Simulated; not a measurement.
# O4ClBi2Ho, r2SCAN: a self-consistent calculation at fixed positions

Program: an electronic-structure code (development build), plane waves with its own PAW datasets. The cell is a known structure type with other elements put in, at an estimated volume. It was generated, and needn't be a real material.

## Input

Lengths are in Å, energies in eV and positions fractional. Keys for the starting density, mixing and convergence are left out.

```yaml
crystal:
  lattice:
    - [3.86502277, 0.0, 0.0]
    - [0.0, 3.86502277, 0.0]
    - [0.0, 0.0, 8.91519561]
  atoms:
    - { symbol: O, position: [0.5, 0.0, 0.842] }
    - { symbol: O, position: [0.0, 0.5, 0.842] }
    - { symbol: O, position: [0.5, 0.0, 0.158] }
    - { symbol: O, position: [0.0, 0.5, 0.158] }
    - { symbol: Cl, position: [0.0, 0.0, 0.5] }
    - { symbol: Bi, position: [0.5, 0.5, 0.7187] }
    - { symbol: Bi, position: [0.5, 0.5, 0.2813] }
    - { symbol: Ho, position: [0.0, 0.0, 0.0] }
kpoints:
  mp_grid: { grid: [5, 5, 2], shift: [0.5, 0.5, 0.5] }
magnetization:
  spin_polarized: true
scf:
  occupations: { method: fermi_dirac }
hamiltonian:
  pseudopotentials: { kind: paw }
  xc: r2scan
basis:
  ecutwfc: 500
```

## Result

- Free energy: -39519.2634 eV per cell, -4939.9079 eV per atom (its zero depends on the PAW datasets)
- Energy extrapolated to zero smearing: -39519.2634 eV per cell
- Valence electrons: 82
- k-points at the start of the run: 25 (the crystal's symmetry wasn't imposed)
- Spin: collinear
- Total spin moment of the cell: about 4.0 μB

Electrons near each atom are the smooth valence density's integral over a sphere (radii in Å: O 0.95, Cl 1.28, Bi 1.40, Ho 1.40). The spheres may overlap, only waves up to 11 Å⁻¹ are summed, and the values aren't ionic charges. The spin moments are the program's own, from other spheres that don't overlap.

| Atom | Electrons | Spin moment, μB |
|---|---|---|
| O 1 | 5.74 | 0.01 |
| O 2 | 5.74 | 0.01 |
| O 3 | 5.74 | 0.01 |
| O 4 | 5.74 | 0.01 |
| Cl 5 | 6.21 | 0.00 |
| Bi 6 | 12.72 | 0.00 |
| Bi 7 | 12.72 | 0.00 |
| Ho 8 | 18.78 | 3.94 |

Long-wave Fourier components of the smooth valence density, as its integral over the cell times exp(-iG·r), in electrons:

| h k l | d, Å | Re | Im |
|---|---|---|---|
| 0 0 1 | 8.915 | 20.5 | 0.00 |
| 0 0 2 | 4.458 | -6.64 | 0.00 |
| 0 1 0 | 3.865 | 0.86 | 0.00 |
| 1 0 0 | 3.865 | 0.86 | 0.00 |
| 0 1 1 | 3.546 | 14.3 | 0.00 |
| 0 1 -1 | 3.546 | 14.3 | 0.00 |
| 1 0 1 | 3.546 | 14.3 | 0.00 |
| 1 0 -1 | 3.546 | 14.3 | 0.00 |
| 0 0 3 | 2.972 | 0.71 | 0.00 |
| 0 1 2 | 2.920 | 30.6 | 0.00 |
| 0 1 -2 | 2.920 | 30.6 | 0.00 |
| 1 0 2 | 2.920 | 30.6 | 0.00 |
| 1 0 -2 | 2.920 | 30.6 | 0.00 |
| 1 1 0 | 2.733 | 12.7 | 0.00 |

This state isn't known to be the ground state. An open f shell has many self-consistent states, and a run often ends in a higher one.
